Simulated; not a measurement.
# Ni5Tb, r2SCAN: a self-consistent calculation at fixed positions

Program: an electronic-structure code (development build), plane waves with its own PAW datasets. The cell is disordered. It was generated, and needn't be a real material.

## Input

Lengths are in Å, energies in eV and positions fractional. Keys for the starting density, mixing and convergence are left out.

```yaml
crystal:
  lattice:
    - [4.052445, 0.176703, 0.8527]
    - [0.203469, 4.93167, 1.293844]
    - [0.247101, -0.39333, 4.706679]
  atoms:
    - { symbol: Ni, position: [0.328705, 0.056307, 0.853511] }
    - { symbol: Ni, position: [0.143527, 0.48332, 0.933034] }
    - { symbol: Ni, position: [0.685667, 0.565059, 0.710506] }
    - { symbol: Ni, position: [0.656127, 0.250911, 0.410152] }
    - { symbol: Ni, position: [0.800037, 0.863836, 0.022659] }
    - { symbol: Tb, position: [0.191308, 0.855965, 0.422126] }
kpoints:
  mp_grid: { grid: [5, 4, 4], shift: [0.5, 0.5, 0.0] }
magnetization:
  spin_polarized: false
scf:
  occupations: { method: fermi_dirac }
  lower_state_search: standard
hamiltonian:
  pseudopotentials: { kind: paw }
  xc: r2scan
basis:
  ecutwfc: 500
```

## Result

- Free energy: -39175.0175 eV per cell, -6529.1696 eV per atom (its zero depends on the PAW datasets)
- Energy extrapolated to zero smearing: -39174.8699 eV per cell
- Valence electrons: 109
- k-points at the start of the run: 40
- Spin: not polarised

Electrons near each atom are the smooth valence density's integral over a sphere (radii in Å: Ni 1.38, Tb 1.40). The spheres may overlap, only waves up to 11 Å⁻¹ are summed, and the values aren't ionic charges.

| Atom | Electrons |
|---|---|
| Ni 1 | 17.80 |
| Ni 2 | 17.72 |
| Ni 3 | 17.67 |
| Ni 4 | 17.39 |
| Ni 5 | 17.75 |
| Tb 6 | 16.97 |

Long-wave Fourier components of the smooth valence density, as its integral over the cell times exp(-iG·r), in electrons:

| h k l | d, Å | Re | Im |
|---|---|---|---|
| 0 1 0 | 5.003 | 4.31 | 7.30 |
| 0 0 1 | 4.527 | 9.31 | 16.7 |
| 1 0 0 | 3.994 | -2.51 | 2.87 |
| 0 1 1 | 3.632 | -1.65 | -4.86 |
| 1 0 1 | 3.420 | 17.3 | -13.2 |
| 1 1 0 | 3.273 | -4.30 | 2.98 |
| 0 1 -1 | 3.136 | 3.48 | 20.7 |
| 1 1 1 | 3.112 | -21.1 | -7.53 |
| 1 -1 0 | 2.989 | -3.93 | -23.6 |
| 1 0 -1 | 2.697 | 6.95 | -2.20 |
| 1 -1 1 | 2.602 | 22.2 | 33.9 |
| 0 2 0 | 2.502 | 13.4 | 7.51 |
| 1 -1 -1 | 2.399 | 8.09 | 11.1 |
| 1 1 -1 | 2.350 | -52.9 | 31.8 |

This state isn't known to be the ground state.
